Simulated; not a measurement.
# K2F6CuLi, PBE: a self-consistent calculation at fixed positions

Program: an electronic-structure code (development build), plane waves with its own PAW datasets. The cell is a known structure type with other elements put in, at an estimated volume. It was generated, and needn't be a real material.

## Input

Lengths are in Å, energies in eV and positions fractional. Keys for the starting density, mixing and convergence are left out.

```yaml
crystal:
  lattice:
    - [0.0, 4.08931111, 4.08931111]
    - [4.08931111, 0.0, 4.08931111]
    - [4.08931111, 4.08931111, 0.0]
  atoms:
    - { symbol: K, position: [0.25, 0.25, 0.25] }
    - { symbol: K, position: [0.75, 0.75, 0.75] }
    - { symbol: F, position: [0.762, 0.238, 0.238] }
    - { symbol: F, position: [0.238, 0.762, 0.238] }
    - { symbol: F, position: [0.238, 0.762, 0.762] }
    - { symbol: F, position: [0.762, 0.238, 0.762] }
    - { symbol: F, position: [0.238, 0.238, 0.762] }
    - { symbol: F, position: [0.762, 0.762, 0.238] }
    - { symbol: Cu, position: [0.0, 0.0, 0.0], spin: 1.0 }
    - { symbol: Li, position: [0.5, 0.5, 0.5] }
kpoints:
  mp_grid: { grid: [4, 4, 4], shift: [0.0, 0.0, 0.0] }
magnetization:
  spin_polarized: true
scf:
  occupations: { method: tetrahedron }
hamiltonian:
  pseudopotentials: { kind: paw }
  xc: pbe
basis:
  ecutwfc: 420
```

## Result

- Free energy: -14762.3629 eV per cell, -1476.2363 eV per atom (its zero depends on the PAW datasets)
- Valence electrons: 82
- k-points at the start of the run: 8
- Spin: collinear
- Total spin moment of the cell: about 2.0 μB

Electrons near each atom are the smooth valence density's integral over a sphere (radii in Å: K 1.40, F 0.96, Cu 1.40, Li 1.40). The spheres may overlap, only waves up to 11 Å⁻¹ are summed, and the values aren't ionic charges. The spin moments are the program's own, from other spheres that don't overlap.

| Atom | Electrons | Spin moment, μB |
|---|---|---|
| K 1 | 7.82 | 0.00 |
| K 2 | 7.82 | 0.00 |
| F 3 | 6.67 | 0.14 |
| F 4 | 6.67 | 0.14 |
| F 5 | 6.67 | 0.14 |
| F 6 | 6.67 | 0.14 |
| F 7 | 6.67 | 0.14 |
| F 8 | 6.67 | 0.14 |
| Cu 9 | 19.13 | 1.10 |
| Li 10 | 2.83 | 0.01 |

Long-wave Fourier components of the smooth valence density, as its integral over the cell times exp(-iG·r), in electrons:

| h k l | d, Å | Re | Im |
|---|---|---|---|
| 0 0 1 | 4.722 | 17.2 | 0.00 |
| 0 1 0 | 4.722 | 17.2 | 0.00 |
| 1 0 0 | 4.722 | 17.2 | 0.00 |
| 1 1 1 | 4.722 | 17.2 | 0.00 |
| 0 1 1 | 4.089 | 17.9 | 0.00 |
| 1 0 1 | 4.089 | 17.9 | 0.00 |
| 1 1 0 | 4.089 | 17.9 | 0.00 |
| 0 1 -1 | 2.892 | 15.0 | 0.00 |
| 1 0 -1 | 2.892 | 15.0 | 0.00 |
| 1 1 2 | 2.892 | 15.0 | 0.00 |
| 1 2 1 | 2.892 | 15.0 | 0.00 |
| 1 -1 0 | 2.892 | 15.0 | 0.00 |
| 2 1 1 | 2.892 | 15.0 | 0.00 |
| 1 1 -1 | 2.466 | 10.6 | 0.00 |

This state isn't known to be the ground state.
